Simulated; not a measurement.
# H12B4, a composed functional: a self-consistent calculation at fixed positions

Program: an electronic-structure code (development build), plane waves with its own PAW datasets. The cell is a known structure type with other elements put in, at an estimated volume, with no exact symmetry. It was generated, and needn't be a real material.

## Input

Lengths are in Å, energies in eV and positions fractional. Keys for the starting density, mixing and convergence are left out.

```yaml
crystal:
  lattice:
    - [4.58070362, -0.0017005, 0.06017904]
    - [-0.00251036, 6.7804501, -0.1218031]
    - [-1.51665005, -0.10328942, 5.367659]
  atoms:
    - { symbol: H, position: [0.208671, 0.507822, 0.79565] }
    - { symbol: H, position: [0.307025, 0.997381, 0.68643] }
    - { symbol: H, position: [0.803896, 0.509102, 0.188288] }
    - { symbol: H, position: [0.702214, 0.99137, 0.308271] }
    - { symbol: H, position: [0.11568, 0.379491, 0.470426] }
    - { symbol: H, position: [0.38663, 0.874744, 0.024576] }
    - { symbol: H, position: [0.870434, 0.622961, 0.526431] }
    - { symbol: H, position: [0.620398, 0.129831, 0.98727] }
    - { symbol: H, position: [0.79412, 0.339256, 0.660736] }
    - { symbol: H, position: [0.698596, 0.862951, 0.823279] }
    - { symbol: H, position: [0.210945, 0.64361, 0.327605] }
    - { symbol: H, position: [0.310477, 0.14107, 0.173522] }
    - { symbol: B, position: [0.004603, 0.467803, 0.632284] }
    - { symbol: B, position: [0.476969, 0.954924, 0.844277] }
    - { symbol: B, position: [0.998842, 0.539465, 0.370598] }
    - { symbol: B, position: [0.509021, 0.043917, 0.147066] }
kpoints:
  mp_grid: { grid: [4, 3, 4], shift: [0.5, 0.5, 0.0] }
magnetization:
  spin_polarized: false
scf:
  occupations: { method: fermi_dirac }
  lower_state_search: "off"
hamiltonian:
  pseudopotentials: { kind: paw }
  xc:
    exchange: { pbe: { weight: 1.0, kappa: 1.188, mu: 0.1407 } }
    correlation: lyp
basis:
  ecutwfc: 420
```

## Result

- Free energy: -798.8079 eV per cell, -49.9255 eV per atom (its zero depends on the PAW datasets)
- Energy extrapolated to zero smearing: -798.8079 eV per cell
- Valence electrons: 24
- k-points at the start of the run: 24
- Spin: not polarised

Electrons near each atom are the smooth valence density's integral over a sphere (radii in Å: H 0.66, B 1.15). The spheres may overlap, only waves up to 11 Å⁻¹ are summed, and the values aren't ionic charges.

| Atom | Electrons |
|---|---|
| H 1 | 0.83 |
| H 2 | 0.90 |
| H 3 | 0.80 |
| H 4 | 0.82 |
| H 5 | 0.80 |
| H 6 | 0.77 |
| H 7 | 0.79 |
| H 8 | 0.74 |
| H 9 | 0.69 |
| H 10 | 0.77 |
| H 11 | 0.73 |
| H 12 | 0.82 |
| B 13 | 3.70 |
| B 14 | 3.55 |
| B 15 | 3.73 |
| B 16 | 3.63 |

Long-wave Fourier components of the smooth valence density, as its integral over the cell times exp(-iG·r), in electrons:

| h k l | d, Å | Re | Im |
|---|---|---|---|
| 0 1 0 | 6.777 | 0.01 | 0.20 |
| 0 0 1 | 5.384 | -0.59 | -0.02 |
| 1 0 0 | 4.424 | -0.21 | -0.14 |
| 0 1 -1 | 4.294 | 7.11 | -0.11 |
| 0 1 1 | 4.141 | 6.51 | -0.03 |
| 1 0 -1 | 3.959 | -7.26 | -0.01 |
| 1 -1 0 | 3.723 | -10.3 | -0.05 |
| 1 1 0 | 3.687 | -9.83 | 0.06 |
| 1 1 -1 | 3.445 | -1.51 | -0.21 |
| 1 -1 -1 | 3.392 | 1.95 | -0.07 |
| 0 2 0 | 3.388 | 8.29 | -0.23 |
| 1 0 1 | 3.052 | -5.14 | -0.02 |
| 0 2 -1 | 2.917 | 3.66 | -0.06 |
| 0 2 1 | 2.821 | -4.30 | -0.05 |

This state isn't known to be the ground state.
